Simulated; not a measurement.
# GdZn5, a composed functional: a self-consistent calculation at fixed positions

Program: an electronic-structure code (development build), plane waves with its own PAW datasets. The cell is strained, with displaced atoms. It was generated, and needn't be a real material.

## Input

Lengths are in Å, energies in eV and positions fractional. Keys for the starting density, mixing and convergence are left out.

```yaml
crystal:
  lattice:
    - [2.703403, 4.652666, -0.011791]
    - [-2.845808, 4.734884, -0.129361]
    - [0.09206, -0.063812, 4.257117]
  atoms:
    - { symbol: Gd, position: [0.9586, 0.019781, 0.030608] }
    - { symbol: Zn, position: [0.541493, 0.469836, 0.487801] }
    - { symbol: Zn, position: [0.509167, 0.965464, 0.503905] }
    - { symbol: Zn, position: [0.035715, 0.472026, 0.526457] }
    - { symbol: Zn, position: [0.30648, 0.302195, 0.971993] }
    - { symbol: Zn, position: [0.659354, 0.655334, 0.013304] }
kpoints:
  mp_grid: { grid: [4, 4, 4], shift: [0.0, 0.5, 0.5] }
magnetization:
  spin_polarized: false
scf:
  occupations: { method: fermi_dirac }
  lower_state_search: "off"
hamiltonian:
  pseudopotentials: { kind: paw }
  xc: { exchange: { rpbe: 0.78, rpw86: 0.22 }, correlation: vwn5 }
basis:
  ecutwfc: 420
```

## Result

- Free energy: -26239.9402 eV per cell, -4373.3234 eV per atom (its zero depends on the PAW datasets)
- Energy extrapolated to zero smearing: -26239.7240 eV per cell
- Valence electrons: 78
- k-points at the start of the run: 32
- Spin: not polarised

Electrons near each atom are the smooth valence density's integral over a sphere (radii in Å: Gd 1.40, Zn 1.40). The spheres may overlap, only waves up to 11 Å⁻¹ are summed, and the values aren't ionic charges.

| Atom | Electrons |
|---|---|
| Gd 1 | 15.86 |
| Zn 2 | 11.36 |
| Zn 3 | 11.36 |
| Zn 4 | 11.38 |
| Zn 5 | 11.39 |
| Zn 6 | 11.40 |

Long-wave Fourier components of the smooth valence density, as its integral over the cell times exp(-iG·r), in electrons:

| h k l | d, Å | Re | Im |
|---|---|---|---|
| 0 1 0 | 4.835 | -5.21 | -4.53 |
| 1 0 0 | 4.713 | -5.66 | 3.61 |
| 1 1 0 | 4.691 | -8.20 | -2.90 |
| 0 0 1 | 4.253 | 3.13 | -0.52 |
| 0 1 -1 | 3.278 | 10.0 | 1.74 |
| 1 1 -1 | 3.197 | 10.7 | 5.82 |
| 1 0 1 | 3.191 | 14.7 | 0.92 |
| 1 0 -1 | 3.125 | 8.30 | 1.52 |
| 0 1 1 | 3.114 | 13.3 | -3.72 |
| 1 1 1 | 3.106 | 7.55 | -4.80 |
| 1 -1 0 | 2.772 | 17.3 | 5.13 |
| 1 2 0 | 2.758 | 16.9 | 2.99 |
| 2 1 0 | 2.691 | 16.1 | 14.6 |
| 0 2 0 | 2.417 | 20.1 | 3.93 |

A later search on this cell and these settings reached a state 25 meV per atom lower, so the state above isn't the ground state.
